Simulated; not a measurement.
# Zn2Hg2, a composed functional: a self-consistent calculation at fixed positions

Program: an electronic-structure code (development build), plane waves with its own PAW datasets. The cell is a known structure type with other elements put in, then strained and with its atoms displaced. It was generated, and needn't be a real material.

## Input

Lengths are in Å, energies in eV and positions fractional. Keys for the starting density, mixing and convergence are left out.

```yaml
crystal:
  lattice:
    - [2.003909, 3.451394, 0.050956]
    - [-2.085866, 3.498712, 0.037618]
    - [0.021366, 0.081921, 6.027255]
  atoms:
    - { symbol: Zn, position: [0.330683, 0.334998, 0.998463] }
    - { symbol: Zn, position: [0.660131, 0.670425, 0.503981] }
    - { symbol: Hg, position: [0.338152, 0.343689, 0.386441] }
    - { symbol: Hg, position: [0.667801, 0.665204, 0.88457] }
kpoints:
  mp_grid: { grid: [5, 5, 3], shift: [0.0, 0.5, 0.0] }
magnetization:
  spin_polarized: false
scf:
  occupations: { method: fermi_dirac }
  lower_state_search: "off"
hamiltonian:
  pseudopotentials: { kind: paw }
  xc: { exchange: { b88: 0.46, rpw86: 0.54 }, correlation: lda }
basis:
  ecutwfc: 420
```

## Result

- Free energy: -34684.2776 eV per cell, -8671.0694 eV per atom (its zero depends on the PAW datasets)
- Energy extrapolated to zero smearing: -34684.2551 eV per cell
- Valence electrons: 64
- k-points at the start of the run: 38
- Spin: not polarised

Electrons near each atom are the smooth valence density's integral over a sphere (radii in Å: Zn 1.40, Hg 1.40). The spheres may overlap, only waves up to 11 Å⁻¹ are summed, and the values aren't ionic charges.

| Atom | Electrons |
|---|---|
| Zn 1 | 11.72 |
| Zn 2 | 11.76 |
| Hg 3 | 18.90 |
| Hg 4 | 18.92 |

Long-wave Fourier components of the smooth valence density, as its integral over the cell times exp(-iG·r), in electrons:

| h k l | d, Å | Re | Im |
|---|---|---|---|
| 0 0 1 | 6.026 | -0.13 | 0.53 |
| 0 1 0 | 3.561 | -24.1 | 0.57 |
| 1 0 0 | 3.488 | -23.5 | 0.00 |
| 1 1 0 | 3.473 | -21.7 | 0.49 |
| 0 1 1 | 3.075 | -14.1 | 1.55 |
| 0 1 -1 | 3.056 | 14.5 | 1.13 |
| 1 0 1 | 3.045 | -13.7 | 1.78 |
| 1 1 1 | 3.044 | 14.0 | -3.00 |
| 0 0 2 | 3.013 | 20.2 | 24.6 |
| 1 0 -1 | 2.994 | 15.0 | 1.58 |
| 1 1 -1 | 2.975 | -15.5 | -1.11 |
| 0 1 2 | 2.308 | -8.27 | -9.95 |
| 1 1 2 | 2.306 | -9.00 | -8.31 |
| 1 0 2 | 2.302 | -8.33 | -9.83 |

This state isn't known to be the ground state.
